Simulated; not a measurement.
# Si4Ni4Tm4, a composed functional: a self-consistent calculation at fixed positions

Program: an electronic-structure code (development build), plane waves with its own PAW datasets. The cell is a known structure type with other elements put in, at an estimated volume. It was generated, and needn't be a real material.

## Input

Lengths are in Å, energies in eV and positions fractional. Keys for the starting density, mixing and convergence are left out.

```yaml
crystal:
  lattice:
    - [6.880588, 0.0, 0.0]
    - [0.0, 3.993023, 0.0]
    - [0.0, 0.0, 6.742898]
  atoms:
    - { symbol: Si, position: [0.1969, 0.25, 0.1115] }
    - { symbol: Si, position: [0.3031, 0.75, 0.6115] }
    - { symbol: Si, position: [0.6969, 0.25, 0.3885] }
    - { symbol: Si, position: [0.8031, 0.75, 0.8885] }
    - { symbol: Ni, position: [0.3601, 0.25, 0.4232] }
    - { symbol: Ni, position: [0.1399, 0.75, 0.9232] }
    - { symbol: Ni, position: [0.8601, 0.25, 0.0768] }
    - { symbol: Ni, position: [0.6399, 0.75, 0.5768] }
    - { symbol: Tm, position: [0.0086, 0.25, 0.676] }
    - { symbol: Tm, position: [0.4914, 0.75, 0.176] }
    - { symbol: Tm, position: [0.5086, 0.25, 0.824] }
    - { symbol: Tm, position: [0.9914, 0.75, 0.324] }
kpoints:
  mp_grid: { grid: [3, 5, 3], shift: [0.5, 0.0, 0.5] }
magnetization:
  spin_polarized: false
scf:
  occupations: { method: fermi_dirac, width: 0.0497 }
  lower_state_search: "off"
hamiltonian:
  pseudopotentials: { kind: paw }
  xc: { exchange: slater, correlation: none }
basis:
  ecutwfc: 420
```

## Result

- Free energy: -75114.4532 eV per cell, -6259.5378 eV per atom (its zero depends on the PAW datasets)
- Energy extrapolated to zero smearing: -75114.2184 eV per cell
- Valence electrons: 180
- k-points at the start of the run: 12
- Spin: not polarised

Electrons near each atom are the smooth valence density's integral over a sphere (radii in Å: Si 1.40, Ni 1.38, Tm 1.40). The spheres may overlap, only waves up to 11 Å⁻¹ are summed, and the values aren't ionic charges.

| Atom | Electrons |
|---|---|
| Si 1 | 3.63 |
| Si 2 | 3.63 |
| Si 3 | 3.63 |
| Si 4 | 3.63 |
| Ni 5 | 17.98 |
| Ni 6 | 17.98 |
| Ni 7 | 17.98 |
| Ni 8 | 17.98 |
| Tm 9 | 21.12 |
| Tm 10 | 21.12 |
| Tm 11 | 21.12 |
| Tm 12 | 21.12 |

Long-wave Fourier components of the smooth valence density, as its integral over the cell times exp(-iG·r), in electrons:

| h k l | d, Å | Re | Im |
|---|---|---|---|
| 1 0 1 | 4.816 | 3.97 | 0.00 |
| 1 0 -1 | 4.816 | 3.97 | 0.00 |
| 2 0 0 | 3.440 | 51.8 | 0.00 |
| 0 1 1 | 3.436 | 29.8 | 0.00 |
| 0 1 -1 | 3.436 | -29.8 | 0.00 |
| 0 0 2 | 3.371 | -6.65 | 0.00 |
| 1 1 1 | 3.074 | 35.8 | 0.00 |
| 1 1 -1 | 3.074 | 35.8 | 0.00 |
| 1 -1 1 | 3.074 | -35.8 | 0.00 |
| 1 -1 -1 | 3.074 | -35.8 | 0.00 |
| 2 0 1 | 3.064 | 29.4 | 0.00 |
| 2 0 -1 | 3.064 | -29.4 | 0.00 |
| 1 0 2 | 3.027 | 27.6 | 0.00 |
| 1 0 -2 | 3.027 | -27.6 | 0.00 |

This state isn't known to be the ground state.
